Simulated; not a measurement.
# In2Sm2Ag4, RPBE: a self-consistent calculation at fixed positions

Program: an electronic-structure code (development build), plane waves with its own PAW datasets. The cell is strained, with displaced atoms. It was generated, and needn't be a real material.

## Input

Lengths are in Å, energies in eV and positions fractional. Keys for the starting density, mixing and convergence are left out.

```yaml
crystal:
  lattice:
    - [-3.487532, 6.975349, 3.483548]
    - [3.490969, 0.001235, 3.484514]
    - [3.490324, 3.48813, 0.001881]
  atoms:
    - { symbol: In, position: [0.998932, 0.926364, 0.066826] }
    - { symbol: In, position: [0.512546, 0.460662, 0.974] }
    - { symbol: Sm, position: [0.248446, 0.727153, 0.532608] }
    - { symbol: Sm, position: [0.759088, 0.314042, 0.438196] }
    - { symbol: Ag, position: [0.145618, 0.384913, 0.254167] }
    - { symbol: Ag, position: [0.615154, 0.854473, 0.307952] }
    - { symbol: Ag, position: [0.369773, 0.119124, 0.782562] }
    - { symbol: Ag, position: [0.875034, 0.710898, 0.760889] }
kpoints:
  mp_grid: { grid: [3, 4, 5], shift: [0.0, 0.5, 0.5] }
magnetization:
  spin_polarized: false
scf:
  occupations: { method: fermi_dirac }
  lower_state_search: "off"
hamiltonian:
  pseudopotentials: { kind: paw }
  xc: rpbe
basis:
  ecutwfc: 420
```

## Result

- Free energy: -58108.6427 eV per cell, -7263.5803 eV per atom (its zero depends on the PAW datasets)
- Energy extrapolated to zero smearing: -58107.8699 eV per cell
- Valence electrons: 134
- k-points at the start of the run: 30
- Spin: not polarised

Electrons near each atom are the smooth valence density's integral over a sphere (radii in Å: In 1.40, Sm 1.40, Ag 1.40). The spheres may overlap, only waves up to 11 Å⁻¹ are summed, and the values aren't ionic charges.

| Atom | Electrons |
|---|---|
| In 1 | 11.58 |
| In 2 | 11.55 |
| Sm 3 | 13.79 |
| Sm 4 | 13.83 |
| Ag 5 | 18.16 |
| Ag 6 | 18.20 |
| Ag 7 | 18.14 |
| Ag 8 | 18.23 |

Long-wave Fourier components of the smooth valence density, as its integral over the cell times exp(-iG·r), in electrons:

| h k l | d, Å | Re | Im |
|---|---|---|---|
| 1 0 0 | 8.051 | -1.07 | -1.75 |
| 0 1 1 | 4.209 | -4.12 | 1.45 |
| 1 0 1 | 4.206 | 5.07 | -7.15 |
| 0 1 0 | 4.202 | -1.46 | 9.14 |
| 1 1 1 | 4.028 | -8.43 | 7.13 |
| 1 -1 0 | 4.026 | 5.76 | -7.35 |
| 2 0 0 | 4.026 | -6.19 | 0.28 |
| 0 0 1 | 4.025 | -4.71 | -3.62 |
| 1 -1 -1 | 3.490 | -16.5 | -18.3 |
| 2 0 1 | 3.488 | -19.0 | 7.67 |
| 1 1 0 | 3.483 | -18.5 | 8.60 |
| 2 -1 0 | 3.201 | 8.39 | 3.89 |
| 2 1 1 | 3.200 | -4.95 | -6.86 |
| 1 0 -1 | 3.199 | -2.10 | 0.09 |

This state isn't known to be the ground state.
